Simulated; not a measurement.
# Ni2Si2Tm, a composed functional: a self-consistent calculation at fixed positions

Program: an electronic-structure code (development build), plane waves with its own PAW datasets. The cell matches entry 1537820 of the Crystallography Open Database, at 0.972 times its volume per atom.

## Input

Lengths are in Å, energies in eV and positions fractional. Keys for the starting density, mixing and convergence are left out.

```yaml
crystal:
  lattice:
    - [0.0, 3.877317, 0.0]
    - [3.877317, 0.0, 0.0]
    - [1.938659, 1.938659, -4.713407]
  atoms:
    - { symbol: Ni, position: [0.75, 0.25, 0.5] }
    - { symbol: Ni, position: [0.25, 0.75, 0.5] }
    - { symbol: Si, position: [0.375, 0.375, 0.25] }
    - { symbol: Si, position: [0.625, 0.625, 0.75] }
    - { symbol: Tm, position: [0.0, 0.0, 0.0] }
kpoints:
  mp_grid: { grid: [5, 5, 4], shift: [0.5, 0.5, 0.5] }
magnetization:
  spin_polarized: false
scf:
  occupations: { method: cold, width: 0.0351 }
  lower_state_search: "off"
hamiltonian:
  pseudopotentials: { kind: paw }
  xc: { exchange: slater, correlation: lda }
basis:
  ecutwfc: 420
```

## Result

- Free energy: -25450.2660 eV per cell, -5090.0532 eV per atom (its zero depends on the PAW datasets)
- Energy extrapolated to zero smearing: -25450.2679 eV per cell
- Valence electrons: 67
- k-points at the start of the run: 30
- Spin: not polarised

Electrons near each atom are the smooth valence density's integral over a sphere (radii in Å: Ni 1.38, Si 1.40, Tm 1.40). The spheres may overlap, only waves up to 11 Å⁻¹ are summed, and the values aren't ionic charges.

| Atom | Electrons |
|---|---|
| Ni 1 | 18.18 |
| Ni 2 | 18.18 |
| Si 3 | 3.86 |
| Si 4 | 3.86 |
| Tm 5 | 21.07 |

Long-wave Fourier components of the smooth valence density, as its integral over the cell times exp(-iG·r), in electrons:

| h k l | d, Å | Re | Im |
|---|---|---|---|
| 0 0 1 | 4.713 | -12.6 | 0.00 |
| 0 1 0 | 3.586 | 15.0 | 0.00 |
| 1 0 1 | 3.586 | 15.0 | 0.00 |
| 0 1 1 | 3.586 | 15.0 | 0.00 |
| 1 0 0 | 3.586 | 15.0 | 0.00 |
| 1 1 1 | 2.742 | -9.51 | 0.00 |
| 1 -1 0 | 2.742 | -9.51 | 0.00 |
| 0 1 -1 | 2.441 | 14.4 | 0.00 |
| 1 0 2 | 2.441 | 14.4 | 0.00 |
| 0 1 2 | 2.441 | 14.4 | 0.00 |
| 1 0 -1 | 2.441 | 14.4 | 0.00 |
| 1 1 0 | 2.370 | 37.2 | 0.00 |
| 1 -1 1 | 2.370 | 37.2 | 0.00 |
| 1 1 2 | 2.370 | 37.2 | 0.00 |

This state isn't known to be the ground state.
